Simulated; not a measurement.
# SnMnF6, ωPBEh: a self-consistent calculation at fixed positions

Program: an electronic-structure code (development build), plane waves with its own PAW datasets. The cell is strained, with displaced atoms. It was generated, and needn't be a real material.

## Input

Lengths are in Å, energies in eV and positions fractional. Keys for the starting density, mixing and convergence are left out.

```yaml
crystal:
  lattice:
    - [2.839848, 4.557855, -0.029244]
    - [-2.783662, 4.525417, -0.089243]
    - [0.033529, -3.08734, 4.90355]
  atoms:
    - { symbol: Sn, position: [0.988022, 0.040666, 0.02872] }
    - { symbol: Mn, position: [0.461083, 0.433073, 0.481517] }
    - { symbol: F, position: [0.398319, 0.793833, 0.277298] }
    - { symbol: F, position: [0.047129, 0.39479, 0.229104] }
    - { symbol: F, position: [0.849993, 0.038962, 0.266642] }
    - { symbol: F, position: [0.560342, 0.168886, 0.735343] }
    - { symbol: F, position: [0.994908, 0.629503, 0.733255] }
    - { symbol: F, position: [0.168545, 0.968269, 0.732914] }
kpoints:
  mp_grid: { grid: [2, 3, 2], shift: [0, 0, 0] }
magnetization:
  spin_polarized: false
scf:
  occupations: { method: cold, width: 0.0354 }
hamiltonian:
  pseudopotentials: { kind: paw }
  xc: wpbeh
basis:
  ecutwfc: 420
```

## Result

The hybrid ran on the mesh above. Its free energy and density were then corrected to a 4×4×4 mesh, by adding the change that a PBE run showed between the two meshes.

- Free energy: -14769.5427 eV per cell, -1846.1928 eV per atom (its zero depends on the PAW datasets)
- Valence electrons: 71
- k-points at the start of the run: 8
- Spin: not polarised

Electrons near each atom are the smooth valence density's integral over a sphere (radii in Å: Sn 1.40, Mn 1.40, F 0.96). The spheres may overlap, only waves up to 11 Å⁻¹ are summed, and the values aren't ionic charges.

| Atom | Electrons |
|---|---|
| Sn 1 | 12.95 |
| Mn 2 | 13.48 |
| F 3 | 6.67 |
| F 4 | 6.86 |
| F 5 | 6.78 |
| F 6 | 6.67 |
| F 7 | 6.70 |
| F 8 | 6.68 |

Long-wave Fourier components of the smooth valence density, as its integral over the cell times exp(-iG·r), in electrons:

| h k l | d, Å | Re | Im |
|---|---|---|---|
| 0 0 1 | 4.862 | -4.84 | -3.09 |
| 1 0 0 | 4.572 | 6.77 | -5.82 |
| 0 1 0 | 4.478 | 6.78 | -6.35 |
| 1 1 -1 | 4.367 | 8.33 | -4.06 |
| 0 1 -1 | 4.042 | 18.3 | -0.73 |
| 1 0 -1 | 4.004 | 19.1 | 5.11 |
| 1 1 0 | 3.811 | 18.2 | 7.17 |
| 1 0 1 | 2.912 | 20.0 | 1.93 |
| 1 1 -2 | 2.879 | 15.2 | 0.86 |
| 0 1 1 | 2.850 | 14.0 | 2.34 |
| 1 -1 0 | 2.811 | 5.73 | 0.90 |
| 2 1 -1 | 2.679 | 1.05 | 4.10 |
| 1 2 -1 | 2.651 | -1.63 | 11.2 |
| 0 1 -2 | 2.522 | -6.20 | -3.23 |

This state isn't known to be the ground state.
